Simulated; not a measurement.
# Cr2N2, CAM-B3LYP: a self-consistent calculation at fixed positions

Program: an electronic-structure code (development build), plane waves with its own PAW datasets. The cell is strained, with displaced atoms. It was generated, and needn't be a real material.

## Input

Lengths are in Å, energies in eV and positions fractional. Keys for the starting density, mixing and convergence are left out.

```yaml
crystal:
  lattice:
    - [-2.245538, 4.205221, 2.137324]
    - [2.14263, -0.03258, 2.099576]
    - [2.151553, 2.07637, -0.041503]
  atoms:
    - { symbol: Cr, position: [0.011779, 0.019485, 0.999957], spin: 3.0 }
    - { symbol: Cr, position: [0.506772, 0.488281, 0.984416], spin: 3.0 }
    - { symbol: "N", position: [0.242675, 0.765944, 0.51732] }
    - { symbol: "N", position: [0.752752, 0.21957, 0.515452] }
kpoints:
  mp_grid: { grid: [4, 7, 7], shift: [0, 0, 0] }
magnetization:
  spin_polarized: true
scf:
  occupations: { method: fermi_dirac }
hamiltonian:
  pseudopotentials: { kind: paw }
  xc: cam_b3lyp
basis:
  ecutwfc: 420
```

## Result

- Free energy: -7540.5269 eV per cell, -1885.1317 eV per atom (its zero depends on the PAW datasets)
- Energy extrapolated to zero smearing: -7540.5269 eV per cell
- Valence electrons: 38
- k-points at the start of the run: 99
- Spin: collinear
- Total spin moment of the cell: about 0.0 μB

Electrons near each atom are the smooth valence density's integral over a sphere (radii in Å: Cr 1.40, N 1.02). The spheres may overlap, only waves up to 11 Å⁻¹ are summed, and the values aren't ionic charges. The spin moments are the program's own, from other spheres that don't overlap.

| Atom | Electrons | Spin moment, μB |
|---|---|---|
| Cr 1 | 13.69 | 2.50 |
| Cr 2 | 13.57 | -2.53 |
| N 3 | 5.04 | -0.01 |
| N 4 | 5.01 | 0.03 |

Long-wave Fourier components of the smooth valence density, as its integral over the cell times exp(-iG·r), in electrons:

| h k l | d, Å | Re | Im |
|---|---|---|---|
| 1 0 0 | 4.985 | 0.27 | -0.36 |
| 0 1 1 | 2.569 | -0.86 | -2.40 |
| 0 1 0 | 2.562 | 0.86 | -1.59 |
| 1 0 1 | 2.541 | -0.16 | -1.05 |
| 2 0 0 | 2.492 | 10.3 | -2.10 |
| 0 0 1 | 2.478 | 10.4 | 1.43 |
| 1 -1 0 | 2.465 | 10.4 | -0.37 |
| 1 1 1 | 2.415 | 10.0 | -0.28 |
| 1 -1 -1 | 2.172 | 19.0 | -0.85 |
| 1 1 0 | 2.129 | 18.6 | -0.89 |
| 2 0 1 | 2.097 | 18.3 | -1.27 |
| 1 0 -1 | 1.994 | -0.10 | 0.43 |
| 2 -1 0 | 1.971 | -0.80 | 0.90 |
| 2 1 1 | 1.917 | 0.15 | -2.26 |

This state isn't known to be the ground state. A hybrid can settle in a wrong state on a partly filled d or f shell, so these values are doubtful.
